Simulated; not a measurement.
# Mn2C2O6, r2SCAN: a self-consistent calculation at fixed positions

Program: an electronic-structure code (development build), plane waves with its own PAW datasets. The cell is a known structure type with other elements put in, at an estimated volume. It was generated, and needn't be a real material.

## Input

Lengths are in Å, energies in eV and positions fractional. Keys for the starting density, mixing and convergence are left out.

```yaml
crystal:
  lattice:
    - [2.28459326, 3.95702356, 0.0]
    - [-2.28459326, 3.95702356, 0.0]
    - [0.0, -2.63801604, 4.56548114]
  atoms:
    - { symbol: Mn, position: [0.0, 0.0, 0.0] }
    - { symbol: Mn, position: [0.5, 0.5, 0.5] }
    - { symbol: C, position: [0.25, 0.25, 0.75] }
    - { symbol: C, position: [0.75, 0.75, 0.25] }
    - { symbol: O, position: [0.5288, 0.9712, 0.75] }
    - { symbol: O, position: [0.25, 0.5288, 0.75] }
    - { symbol: O, position: [0.9712, 0.25, 0.75] }
    - { symbol: O, position: [0.4712, 0.0288, 0.25] }
    - { symbol: O, position: [0.75, 0.4712, 0.25] }
    - { symbol: O, position: [0.0288, 0.75, 0.25] }
kpoints:
  mp_grid: { grid: [5, 5, 4], shift: [0.0, 0.0, 0.5] }
magnetization:
  spin_polarized: false
scf:
  occupations: { method: fermi_dirac, width: 0.039 }
  lower_state_search: "off"
hamiltonian:
  pseudopotentials: { kind: paw }
  xc: r2scan
basis:
  ecutwfc: 500
```

## Result

- Free energy: -11718.7857 eV per cell, -1171.8786 eV per atom (its zero depends on the PAW datasets)
- Energy extrapolated to zero smearing: -11718.7549 eV per cell
- Valence electrons: 74
- k-points at the start of the run: 30
- Spin: not polarised

Electrons near each atom are the smooth valence density's integral over a sphere (radii in Å: Mn 1.40, C 1.06, O 0.95). The spheres may overlap, only waves up to 11 Å⁻¹ are summed, and the values aren't ionic charges.

| Atom | Electrons |
|---|---|
| Mn 1 | 15.03 |
| Mn 2 | 15.03 |
| C 3 | 6.11 |
| C 4 | 6.11 |
| O 5 | 6.06 |
| O 6 | 6.06 |
| O 7 | 6.06 |
| O 8 | 6.06 |
| O 9 | 6.06 |
| O 10 | 6.06 |

Long-wave Fourier components of the smooth valence density, as its integral over the cell times exp(-iG·r), in electrons:

| h k l | d, Å | Re | Im |
|---|---|---|---|
| 0 1 -1 | 3.426 | 11.6 | 0.00 |
| 1 0 -1 | 3.426 | 11.6 | 0.00 |
| 1 1 0 | 3.426 | 11.6 | 0.00 |
| 1 1 -2 | 2.589 | 27.3 | 0.00 |
| 0 1 1 | 2.589 | 27.3 | 0.00 |
| 1 0 1 | 2.589 | 27.3 | 0.00 |
| 1 -1 0 | 2.285 | 10.6 | 0.00 |
| 1 2 -1 | 2.285 | 10.6 | 0.00 |
| 2 1 -1 | 2.285 | 10.6 | 0.00 |
| 0 0 2 | 2.283 | -6.98 | 0.00 |
| 1 -1 1 | 2.043 | -14.5 | 0.00 |
| 1 -1 -1 | 2.043 | 14.5 | 0.00 |
| 1 2 -2 | 2.043 | 14.5 | 0.00 |
| 2 1 -2 | 2.043 | -14.5 | 0.00 |

This state isn't known to be the ground state.
